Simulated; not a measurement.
# BaHo2NiO5, PBE: a self-consistent calculation at fixed positions

Program: an electronic-structure code (development build), plane waves with its own PAW datasets. The cell is strained, with displaced atoms. It was generated, and needn't be a real material.

## Input

Lengths are in Å, energies in eV and positions fractional. Keys for the starting density, mixing and convergence are left out.

```yaml
crystal:
  lattice:
    - [0.006016, 5.65905, -0.005357]
    - [3.803673, 0.003933, 0.069147]
    - [1.800647, 2.836769, -5.74424]
  atoms:
    - { symbol: Ba, position: [0.032066, 0.003684, 0.996185] }
    - { symbol: Ho, position: [0.718908, 0.174956, 0.588114], spin: 4.0 }
    - { symbol: Ho, position: [0.265433, 0.789433, 0.40772], spin: 4.0 }
    - { symbol: Ni, position: [0.481309, 0.516344, 0.997738], spin: -2.0 }
    - { symbol: O, position: [0.106446, 0.346411, 0.28823] }
    - { symbol: O, position: [0.567317, 0.357804, 0.331672] }
    - { symbol: O, position: [0.88489, 0.633085, 0.733176] }
    - { symbol: O, position: [0.425317, 0.60843, 0.698532] }
    - { symbol: O, position: [0.487081, 0.003231, 0.00657] }
kpoints:
  mp_grid: { grid: [4, 5, 3], shift: [0.0, 0.0, 0.5] }
magnetization:
  spin_polarized: true
scf:
  occupations: { method: fermi_dirac, width: 0.059 }
hamiltonian:
  pseudopotentials: { kind: paw }
  xc: pbe
basis:
  ecutwfc: 420
```

## Result

- Free energy: -37274.8673 eV per cell, -4141.6519 eV per atom (its zero depends on the PAW datasets)
- Energy extrapolated to zero smearing: -37274.8460 eV per cell
- Valence electrons: 100
- k-points at the start of the run: 31
- Spin: collinear
- Total spin moment of the cell: about 6.4 μB

Electrons near each atom are the smooth valence density's integral over a sphere (radii in Å: Ba 1.40, Ho 1.40, Ni 1.38, O 0.95). The spheres may overlap, only waves up to 11 Å⁻¹ are summed, and the values aren't ionic charges. The spin moments are the program's own, from other spheres that don't overlap.

| Atom | Electrons | Spin moment, μB |
|---|---|---|
| Ba 1 | 7.42 | 0.00 |
| Ho 2 | 19.03 | 3.78 |
| Ho 3 | 18.98 | 3.76 |
| Ni 4 | 17.98 | -1.06 |
| O 5 | 5.70 | -0.03 |
| O 6 | 5.63 | -0.02 |
| O 7 | 5.65 | -0.05 |
| O 8 | 5.64 | -0.07 |
| O 9 | 5.75 | -0.01 |

Long-wave Fourier components of the smooth valence density, as its integral over the cell times exp(-iG·r), in electrons:

| h k l | d, Å | Re | Im |
|---|---|---|---|
| 0 0 1 | 5.773 | -7.80 | 0.35 |
| 1 0 1 | 5.085 | -29.1 | -4.61 |
| 1 0 0 | 5.078 | -21.6 | -3.87 |
| 0 1 0 | 3.651 | -7.58 | 1.31 |
| 0 1 1 | 3.573 | -9.07 | 1.75 |
| 1 0 2 | 3.185 | 6.71 | -0.79 |
| 1 0 -1 | 3.180 | 8.06 | -1.82 |
| 1 1 1 | 3.159 | -15.8 | -5.33 |
| 1 -1 0 | 3.153 | -11.5 | 3.31 |
| 0 0 2 | 2.887 | 17.9 | 2.69 |
| 2 0 1 | 2.829 | 27.4 | 5.97 |
| 1 1 0 | 2.806 | 33.6 | 3.16 |
| 1 -1 1 | 2.804 | 29.6 | 2.08 |
| 0 1 -1 | 2.755 | -10.4 | 2.06 |

This state isn't known to be the ground state. An open f shell has many self-consistent states, and a run often ends in a higher one.
